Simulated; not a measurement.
# Pt2EuIO4, PBEsol: a self-consistent calculation at fixed positions

Program: an electronic-structure code (development build), plane waves with its own PAW datasets. The cell is a known structure type with other elements put in, then strained and with its atoms displaced. It was generated, and needn't be a real material.

## Input

Lengths are in Å, energies in eV and positions fractional. Keys for the starting density, mixing and convergence are left out.

```yaml
crystal:
  lattice:
    - [3.623751, -0.000376, -0.007107]
    - [-0.000376, 3.619009, -0.000734]
    - [-0.01732, -0.001789, 8.825474]
  atoms:
    - { symbol: Pt, position: [0.48312, 0.494785, 0.737545] }
    - { symbol: Pt, position: [0.496286, 0.500096, 0.248141] }
    - { symbol: Eu, position: [0.01398, 0.020731, 0.999558], spin: 7.0 }
    - { symbol: I, position: [0.976858, 0.046094, 0.505064] }
    - { symbol: O, position: [0.500371, 0.999346, 0.861332] }
    - { symbol: O, position: [0.000807, 0.524921, 0.850414] }
    - { symbol: O, position: [0.537016, 0.980419, 0.142757] }
    - { symbol: O, position: [0.986421, 0.485157, 0.151094] }
kpoints:
  mp_grid: { grid: [5, 5, 2], shift: [0.0, 0.0, 0.5] }
magnetization:
  spin_polarized: true
  magnetic_field: 244.49
scf:
  occupations: { method: fermi_dirac }
hamiltonian:
  pseudopotentials: { kind: paw }
  xc: pbesol
basis:
  ecutwfc: 420
```

## Result

- Free energy: -43102.1733 eV per cell, -5387.7717 eV per atom (its zero depends on the PAW datasets)
- Energy extrapolated to zero smearing: -43102.0467 eV per cell
- Valence electrons: 94
- k-points at the start of the run: 25
- Spin: collinear
- Total spin moment of the cell: about 5.8 μB

Electrons near each atom are the smooth valence density's integral over a sphere (radii in Å: Pt 1.40, Eu 1.40, I 1.40, O 0.95). The spheres may overlap, only waves up to 11 Å⁻¹ are summed, and the values aren't ionic charges. The spin moments are the program's own, from other spheres that don't overlap.

| Atom | Electrons | Spin moment, μB |
|---|---|---|
| Pt 1 | 16.93 | -0.02 |
| Pt 2 | 17.17 | -0.01 |
| Eu 3 | 15.35 | 5.75 |
| I 4 | 14.98 | -0.02 |
| O 5 | 5.69 | -0.07 |
| O 6 | 5.69 | -0.05 |
| O 7 | 5.74 | -0.05 |
| O 8 | 5.75 | -0.04 |

Long-wave Fourier components of the smooth valence density, as its integral over the cell times exp(-iG·r), in electrons:

| h k l | d, Å | Re | Im |
|---|---|---|---|
| 0 0 1 | 8.825 | 12.8 | 0.39 |
| 0 0 2 | 4.413 | -7.35 | -3.16 |
| 1 0 0 | 3.624 | -1.98 | 0.61 |
| 0 1 0 | 3.619 | -2.50 | -4.26 |
| 1 0 -1 | 3.357 | -1.98 | -1.97 |
| 0 1 -1 | 3.349 | 1.32 | 1.93 |
| 0 1 1 | 3.348 | 1.30 | 2.76 |
| 1 0 1 | 3.348 | 2.24 | -1.09 |
| 0 0 3 | 2.942 | -14.3 | 1.69 |
| 1 0 -2 | 2.806 | 36.2 | 0.39 |
| 0 1 -2 | 2.799 | 39.7 | -5.10 |
| 0 1 2 | 2.798 | 38.2 | -2.38 |
| 1 0 2 | 2.795 | 38.4 | 2.66 |
| 1 -1 0 | 2.561 | 19.0 | 5.75 |

This state isn't known to be the ground state.
